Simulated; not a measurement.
# Fe4Cl4O4, PBE +U: a self-consistent calculation at fixed positions

Program: an electronic-structure code (development build), plane waves with its own PAW datasets. The cell matches entry 1010645 of the Crystallography Open Database, at 1.043 times its volume per atom.

## Input

Lengths are in Å, energies in eV and positions fractional. Keys for the starting density, mixing and convergence are left out.

```yaml
crystal:
  lattice:
    - [3.80262657, 0.0, 0.0]
    - [0.0, 7.7573582, 0.0]
    - [0.0, 0.0, 6.69262276]
  atoms:
    - { symbol: Fe, position: [0.0, 0.097, 0.25], spin: 4.0 }
    - { symbol: Fe, position: [0.0, 0.097, 0.75], spin: -4.0 }
    - { symbol: Fe, position: [0.5, 0.903, 0.0], spin: 4.0 }
    - { symbol: Fe, position: [0.5, 0.903, 0.5], spin: -4.0 }
    - { symbol: Cl, position: [0.0, 0.305, 0.0] }
    - { symbol: Cl, position: [0.0, 0.305, 0.5] }
    - { symbol: Cl, position: [0.5, 0.695, 0.25] }
    - { symbol: Cl, position: [0.5, 0.695, 0.75] }
    - { symbol: O, position: [0.0, 0.917, 0.0] }
    - { symbol: O, position: [0.0, 0.917, 0.5] }
    - { symbol: O, position: [0.5, 0.083, 0.25] }
    - { symbol: O, position: [0.5, 0.083, 0.75] }
kpoints:
  mp_grid: { grid: [5, 3, 3], shift: [0.0, 0.0, 0.0] }
magnetization:
  spin_polarized: true
scf:
  occupations: { method: gaussian, width: 0.0426 }
hamiltonian:
  pseudopotentials: { kind: paw }
  xc: pbe
  hubbard:
    projectors: all-electron-ortho-atomic
    sites: [{ species: Fe, l: d, u_eff: 6.3 }]
total_charge: -1
basis:
  ecutwfc: 420
```

## Result

- Free energy: -24494.1985 eV per cell, -2041.1832 eV per atom (its zero depends on the PAW datasets)
- Energy extrapolated to zero smearing: -24494.1960 eV per cell
- Valence electrons: 117
- k-points at the start of the run: 15
- Spin: collinear
- Total spin moment of the cell: about 2.9 μB

Electrons near each atom are the smooth valence density's integral over a sphere (radii in Å: Fe 1.40, Cl 1.28, O 0.95). The spheres may overlap, only waves up to 11 Å⁻¹ are summed, and the values aren't ionic charges. The spin moments are the program's own, from other spheres that don't overlap.

| Atom | Electrons | Spin moment, μB |
|---|---|---|
| Fe 1 | 15.79 | 3.80 |
| Fe 2 | 15.99 | -3.09 |
| Fe 3 | 15.79 | 3.80 |
| Fe 4 | 15.99 | -3.09 |
| Cl 5 | 6.33 | 0.10 |
| Cl 6 | 6.33 | 0.10 |
| Cl 7 | 6.33 | 0.10 |
| Cl 8 | 6.33 | 0.10 |
| O 9 | 5.78 | 0.27 |
| O 10 | 5.75 | 0.13 |
| O 11 | 5.78 | 0.27 |
| O 12 | 5.75 | 0.13 |

Long-wave Fourier components of the smooth valence density, as its integral over the cell times exp(-iG·r), in electrons:

| h k l | d, Å | Re | Im |
|---|---|---|---|
| 0 1 0 | 7.757 | 60.3 | 0.00 |
| 0 0 1 | 6.693 | -0.09 | 0.09 |
| 0 1 1 | 5.067 | -0.05 | 0.05 |
| 0 1 -1 | 5.067 | -0.16 | -0.16 |
| 0 2 0 | 3.879 | 13.0 | 0.00 |
| 1 1 0 | 3.414 | 0.00 | -33.2 |
| 1 -1 0 | 3.414 | 0.00 | 33.2 |
| 0 2 1 | 3.356 | 0.08 | -0.08 |
| 0 2 -1 | 3.356 | -0.16 | -0.16 |
| 1 0 1 | 3.306 | 0.20 | 0.20 |
| 1 0 -1 | 3.306 | 0.20 | -0.20 |
| 0 1 2 | 3.073 | 0.00 | 21.2 |
| 0 1 -2 | 3.073 | 0.00 | 21.2 |
| 1 1 1 | 3.042 | 0.29 | 0.29 |

This state isn't known to be the ground state.
